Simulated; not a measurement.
# GeRbI3, a composed functional: a self-consistent calculation at fixed positions

Program: an electronic-structure code (development build), plane waves with its own PAW datasets. The cell is disordered. It was generated, and needn't be a real material.

## Input

Lengths are in Å, energies in eV and positions fractional. Keys for the starting density, mixing and convergence are left out.

```yaml
crystal:
  lattice:
    - [5.351449, 0.307733, -0.036421]
    - [-0.106669, 7.004934, 0.846415]
    - [0.362369, -0.784606, 6.348815]
  atoms:
    - { symbol: Ge, position: [0.681572, 0.20571, 0.264176] }
    - { symbol: Rb, position: [0.69701, 0.702566, 0.395986] }
    - { symbol: I, position: [0.576472, 0.354786, 0.830191] }
    - { symbol: I, position: [0.178834, 0.115147, 0.46999] }
    - { symbol: I, position: [0.955637, 0.943131, 0.900924] }
kpoints:
  mp_grid: { grid: [4, 3, 3], shift: [0.0, 0.5, 0.0] }
magnetization:
  spin_polarized: false
scf:
  occupations: { method: fermi_dirac }
  lower_state_search: "off"
hamiltonian:
  pseudopotentials: { kind: paw }
  xc: { exchange: b88, correlation: lyp }
basis:
  ecutwfc: 420
```

## Result

- Free energy: -30179.0226 eV per cell, -6035.8045 eV per atom (its zero depends on the PAW datasets)
- Energy extrapolated to zero smearing: -30179.0114 eV per cell
- Valence electrons: 74
- k-points at the start of the run: 19
- Spin: not polarised

Electrons near each atom are the smooth valence density's integral over a sphere (radii in Å: Ge 1.40, Rb 1.40, I 1.40). The spheres may overlap, only waves up to 11 Å⁻¹ are summed, and the values aren't ionic charges.

| Atom | Electrons |
|---|---|
| Ge 1 | 12.37 |
| Rb 2 | 7.43 |
| I 3 | 15.07 |
| I 4 | 15.07 |
| I 5 | 15.06 |

Long-wave Fourier components of the smooth valence density, as the integral over the cell of the density times exp(-iG·r), in electrons:

| h k l | d, Å | Re | Im |
|---|---|---|---|
| 0 1 0 | 7.051 | 17.8 | -22.0 |
| 0 0 1 | 6.401 | -1.85 | 2.37 |
| 1 0 0 | 5.351 | 0.02 | 14.9 |
| 0 1 -1 | 4.752 | 0.07 | 7.79 |
| 0 1 1 | 4.727 | -5.08 | -0.14 |
| 1 1 0 | 4.350 | 22.5 | 4.50 |
| 1 0 1 | 4.195 | 4.98 | 13.7 |
| 1 -1 0 | 4.180 | 21.5 | -20.0 |
| 1 0 -1 | 4.022 | -2.92 | 9.61 |
| 1 1 1 | 3.652 | 13.0 | 30.9 |
| 1 -1 1 | 3.560 | 4.96 | 11.8 |
| 1 1 -1 | 3.546 | 23.6 | 10.9 |
| 0 2 0 | 3.525 | -5.71 | -0.91 |
| 1 -1 -1 | 3.443 | -10.9 | -15.2 |

This state isn't known to be the ground state.
